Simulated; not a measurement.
# C2Nd, HSE06: a self-consistent calculation at fixed positions

Program: an electronic-structure code (development build), plane waves with its own PAW datasets. The cell matches entry 1528323 of the Crystallography Open Database, at 1.020 times its volume per atom.

## Input

Lengths are in Å, energies in eV and positions fractional. Keys for the starting density, mixing and convergence are left out.

```yaml
crystal:
  lattice:
    - [0.0, 3.845336, 0.0]
    - [3.845336, 0.0, 0.0]
    - [1.922668, 1.922668, -3.21619]
  atoms:
    - { symbol: C, position: [0.399, 0.399, 0.202] }
    - { symbol: C, position: [0.601, 0.601, 0.798] }
    - { symbol: Nd, position: [0.0, 0.0, 0.0] }
kpoints:
  mp_grid: { grid: [3, 3, 3], shift: [0, 0, 0] }
magnetization:
  spin_polarized: false
scf:
  occupations: { method: gaussian, width: 0.2017 }
hamiltonian:
  pseudopotentials: { kind: paw }
  xc: hse06
basis:
  ecutwfc: 420
```

## Result

The hybrid ran on the mesh above. Its free energy and density were then corrected to a 5×5×6 mesh, by adding the change that a PBE run showed between the two meshes.

- Free energy: -7832.7037 eV per cell, -2610.9012 eV per atom (its zero depends on the PAW datasets)
- Valence electrons: 22
- Spin: not polarised

Electrons near each atom are the smooth valence density's integral over a sphere (radii in Å: C 1.06, Nd 1.40). The spheres may overlap, only waves up to 11 Å⁻¹ are summed, and the values aren't ionic charges.

| Atom | Electrons |
|---|---|
| C 1 | 4.19 |
| C 2 | 4.19 |
| Nd 3 | 11.47 |

Long-wave Fourier components of the smooth valence density, as its integral over the cell times exp(-iG·r), in electrons:

| h k l | d, Å | Re | Im |
|---|---|---|---|
| 0 1 0 | 3.300 | 3.14 | 0.00 |
| 0 1 1 | 3.300 | 3.13 | 0.00 |
| 1 0 0 | 3.300 | 3.14 | 0.00 |
| 1 0 1 | 3.300 | 3.13 | 0.00 |
| 0 0 1 | 3.216 | 8.36 | 0.00 |
| 1 1 1 | 2.719 | 10.1 | 0.00 |
| 1 -1 0 | 2.719 | 10.0 | 0.00 |
| 1 1 0 | 2.076 | 4.22 | 0.00 |
| 1 1 2 | 2.076 | 4.27 | 0.00 |
| 1 -1 1 | 2.076 | 4.25 | 0.00 |
| 1 -1 -1 | 2.076 | 4.25 | 0.00 |
| 0 2 1 | 1.923 | 5.05 | 0.00 |
| 2 0 1 | 1.923 | 5.05 | 0.00 |
| 0 1 2 | 1.873 | 3.16 | 0.00 |

A later search on this cell and these settings reached a state 143 meV per atom lower, so the state above isn't the ground state.
